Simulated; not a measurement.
# O10La3Bi2, r2SCAN: a self-consistent calculation at fixed positions

Program: an electronic-structure code (development build), plane waves with its own PAW datasets. The cell is a known structure type with other elements put in, at an estimated volume. It was generated, and needn't be a real material.

## Input

Lengths are in Å, energies in eV and positions fractional. Keys for the starting density, mixing and convergence are left out.

```yaml
crystal:
  lattice:
    - [4.13865, 4.120316, 0.0]
    - [4.13865, -4.120316, 0.0]
    - [3.201925, 0.0, -6.731107]
  atoms:
    - { symbol: O, position: [0.6754, 0.6754, 0.5267] }
    - { symbol: O, position: [0.3246, 0.3246, 0.4733] }
    - { symbol: O, position: [0.9037, 0.9037, 0.7189] }
    - { symbol: O, position: [0.0963, 0.0963, 0.2811] }
    - { symbol: La, position: [0.25651, 0.74349, 0.5] }
    - { symbol: La, position: [0.74349, 0.25651, 0.5] }
    - { symbol: O, position: [0.4013, 0.8717, 0.7878] }
    - { symbol: O, position: [0.1283, 0.5987, 0.2122] }
    - { symbol: O, position: [0.5987, 0.1283, 0.2122] }
    - { symbol: O, position: [0.8717, 0.4013, 0.7878] }
    - { symbol: La, position: [0.0, 0.0, 0.0] }
    - { symbol: Bi, position: [0.63546, 0.63546, 0.82572] }
    - { symbol: Bi, position: [0.36454, 0.36454, 0.17428] }
    - { symbol: O, position: [0.6455, 0.6455, 0.0978] }
    - { symbol: O, position: [0.3545, 0.3545, 0.9022] }
kpoints:
  mp_grid: { grid: [3, 3, 3], shift: [0.0, 0.0, 0.5] }
magnetization:
  spin_polarized: false
scf:
  occupations: { method: fermi_dirac }
  lower_state_search: "off"
hamiltonian:
  pseudopotentials: { kind: paw }
  xc: r2scan
basis:
  ecutwfc: 500
```

## Result

- Free energy: -49306.3604 eV per cell, -3287.0907 eV per atom (its zero depends on the PAW datasets)
- Energy extrapolated to zero smearing: -49306.2322 eV per cell
- Valence electrons: 123
- k-points at the start of the run: 10
- Spin: not polarised

Electrons near each atom are the smooth valence density's integral over a sphere (radii in Å: O 0.95, La 1.40, Bi 1.40). The spheres may overlap, only waves up to 11 Å⁻¹ are summed, and the values aren't ionic charges.

| Atom | Electrons |
|---|---|
| O 1 | 5.65 |
| O 2 | 5.65 |
| O 3 | 5.75 |
| O 4 | 5.75 |
| La 5 | 8.01 |
| La 6 | 8.01 |
| O 7 | 5.70 |
| O 8 | 5.70 |
| O 9 | 5.70 |
| O 10 | 5.70 |
| La 11 | 7.98 |
| Bi 12 | 13.65 |
| Bi 13 | 13.65 |
| O 14 | 5.70 |
| O 15 | 5.70 |

Long-wave Fourier components of the smooth valence density, as its integral over the cell times exp(-iG·r), in electrons:

| h k l | d, Å | Re | Im |
|---|---|---|---|
| 0 0 1 | 6.731 | 4.28 | 0.00 |
| 0 1 0 | 5.536 | -12.6 | 0.00 |
| 1 0 0 | 5.536 | -12.6 | 0.00 |
| 0 1 1 | 5.156 | -21.3 | 0.00 |
| 1 0 1 | 5.156 | -21.3 | 0.00 |
| 1 -1 0 | 4.120 | 25.0 | 0.00 |
| 1 1 1 | 4.099 | 19.1 | 0.00 |
| 1 1 0 | 3.737 | 5.92 | 0.00 |
| 0 1 -1 | 3.733 | 14.3 | 0.00 |
| 1 0 -1 | 3.733 | 14.3 | 0.00 |
| 1 -1 1 | 3.514 | 14.9 | 0.00 |
| 1 -1 -1 | 3.514 | 14.9 | 0.00 |
| 0 1 2 | 3.395 | -0.62 | 0.00 |
| 1 0 2 | 3.395 | -0.62 | 0.00 |

This state isn't known to be the ground state.
